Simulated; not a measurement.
# In2Na2, PBE: a self-consistent calculation at fixed positions

Program: an electronic-structure code (development build), plane waves with its own PAW datasets. The cell is disordered. It was generated, and needn't be a real material.

## Input

Lengths are in Å, energies in eV and positions fractional. Keys for the starting density, mixing and convergence are left out.

```yaml
crystal:
  lattice:
    - [3.718856, -0.171094, -0.224012]
    - [-0.051877, 5.216148, -0.354232]
    - [0.283325, -0.353915, 5.142662]
  atoms:
    - { symbol: In, position: [0.766809, 0.966783, 0.404384] }
    - { symbol: In, position: [0.250586, 0.458794, 0.419677] }
    - { symbol: Na, position: [0.216701, 0.17851, 0.880903] }
    - { symbol: Na, position: [0.716069, 0.682743, 0.867578] }
kpoints:
  mp_grid: { grid: [5, 4, 4], shift: [0.5, 0.0, 0.5] }
magnetization:
  spin_polarized: false
scf:
  occupations: { method: cold, width: 0.2735 }
  lower_state_search: "off"
hamiltonian:
  pseudopotentials: { kind: paw }
  xc: pbe
basis:
  ecutwfc: 420
```

## Result

- Free energy: -14168.3294 eV per cell, -3542.0823 eV per atom (its zero depends on the PAW datasets)
- Energy extrapolated to zero smearing: -14168.3323 eV per cell
- Valence electrons: 44
- k-points at the start of the run: 40
- Spin: not polarised

Electrons near each atom are the smooth valence density's integral over a sphere (radii in Å: In 1.40, Na 1.40). The spheres may overlap, only waves up to 11 Å⁻¹ are summed, and the values aren't ionic charges.

| Atom | Electrons |
|---|---|
| In 1 | 11.43 |
| In 2 | 11.43 |
| Na 3 | 8.38 |
| Na 4 | 8.38 |

Long-wave Fourier components of the smooth valence density, as its integral over the cell times exp(-iG·r), in electrons:

| h k l | d, Å | Re | Im |
|---|---|---|---|
| 0 1 0 | 5.172 | 0.31 | -0.43 |
| 0 0 1 | 5.114 | -6.88 | 0.10 |
| 0 1 -1 | 3.914 | 1.18 | 1.00 |
| 1 0 0 | 3.724 | 0.88 | -0.05 |
| 0 1 1 | 3.411 | 0.14 | -0.65 |
| 1 -1 0 | 3.100 | 17.5 | 11.9 |
| 1 0 -1 | 3.024 | -0.79 | 0.56 |
| 1 0 1 | 2.998 | -0.34 | -0.51 |
| 1 1 0 | 2.950 | -13.1 | 6.63 |
| 1 -1 1 | 2.743 | 14.3 | -6.51 |
| 1 1 -1 | 2.655 | -17.3 | -10.6 |
| 0 2 0 | 2.586 | 3.52 | -3.70 |
| 1 -1 -1 | 2.568 | -3.05 | -19.1 |
| 0 0 2 | 2.557 | 5.59 | 23.6 |

This state isn't known to be the ground state.
